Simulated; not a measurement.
# Sr2CuO3, ωPBEh: a self-consistent calculation at fixed positions

Program: an electronic-structure code (development build), plane waves with its own PAW datasets. The cell is strained, with displaced atoms. It was generated, and needn't be a real material.

## Input

Lengths are in Å, energies in eV and positions fractional. Keys for the starting density, mixing and convergence are left out.

```yaml
crystal:
  lattice:
    - [0.000137, 0.003081, 3.524163]
    - [-0.003633, -3.873192, -0.003458]
    - [6.371058, 1.940947, -1.760103]
  atoms:
    - { symbol: Sr, position: [0.363989, 0.850197, 0.701398] }
    - { symbol: Sr, position: [0.655304, 0.157412, 0.300742] }
    - { symbol: Cu, position: [0.987989, 0.512168, 0.999901], spin: 1.0 }
    - { symbol: O, position: [0.161922, 0.658924, 0.309256] }
    - { symbol: O, position: [0.818902, 0.332451, 0.68712] }
    - { symbol: O, position: [0.997929, 0.0055, 0.002551] }
kpoints:
  mp_grid: { grid: [3, 3, 2], shift: [0, 0, 0] }
magnetization:
  spin_polarized: true
scf:
  occupations: { method: fermi_dirac, width: 0.0133 }
hamiltonian:
  pseudopotentials: { kind: paw }
  xc: wpbeh
total_charge: -1
basis:
  ecutwfc: 420
```

## Result

The hybrid ran on the mesh above. Its free energy and density were then corrected to a 5×5×3 mesh, by adding the change that a PBE run showed between the two meshes.

- Free energy: -15412.5260 eV per cell, -2568.7543 eV per atom (its zero depends on the PAW datasets)
- Valence electrons: 58
- k-points at the start of the run: 10
- Spin: collinear, with every site's spin moment under 0.01 μB

Electrons near each atom are the smooth valence density's integral over a sphere (radii in Å: Sr 1.40, Cu 1.40, O 0.95). The spheres may overlap, only waves up to 11 Å⁻¹ are summed, and the values aren't ionic charges.

| Atom | Electrons |
|---|---|
| Sr 1 | 8.22 |
| Sr 2 | 8.22 |
| Cu 3 | 19.36 |
| O 4 | 5.72 |
| O 5 | 5.73 |
| O 6 | 5.77 |

Long-wave Fourier components of the smooth valence density, as its integral over the cell times exp(-iG·r), in electrons:

| h k l | d, Å | Re | Im |
|---|---|---|---|
| 0 0 1 | 6.369 | 14.3 | -0.10 |
| 0 1 -1 | 3.708 | -9.76 | 0.91 |
| 0 1 0 | 3.704 | -9.37 | 0.73 |
| 1 0 0 | 3.397 | 18.4 | 1.90 |
| 1 0 -1 | 3.397 | 20.5 | 1.93 |
| 0 0 2 | 3.185 | 4.80 | -0.17 |
| 0 1 -2 | 2.864 | -9.49 | 1.23 |
| 0 1 1 | 2.859 | -9.45 | 1.46 |
| 1 0 1 | 2.712 | 17.4 | -0.07 |
| 1 0 -2 | 2.712 | 17.8 | 0.55 |
| 1 -1 0 | 2.609 | -25.4 | -1.86 |
| 1 1 -1 | 2.604 | -25.4 | -0.04 |
| 1 -1 1 | 2.415 | -3.95 | -1.80 |
| 1 -1 -1 | 2.413 | -4.05 | -1.74 |

This state isn't known to be the ground state.
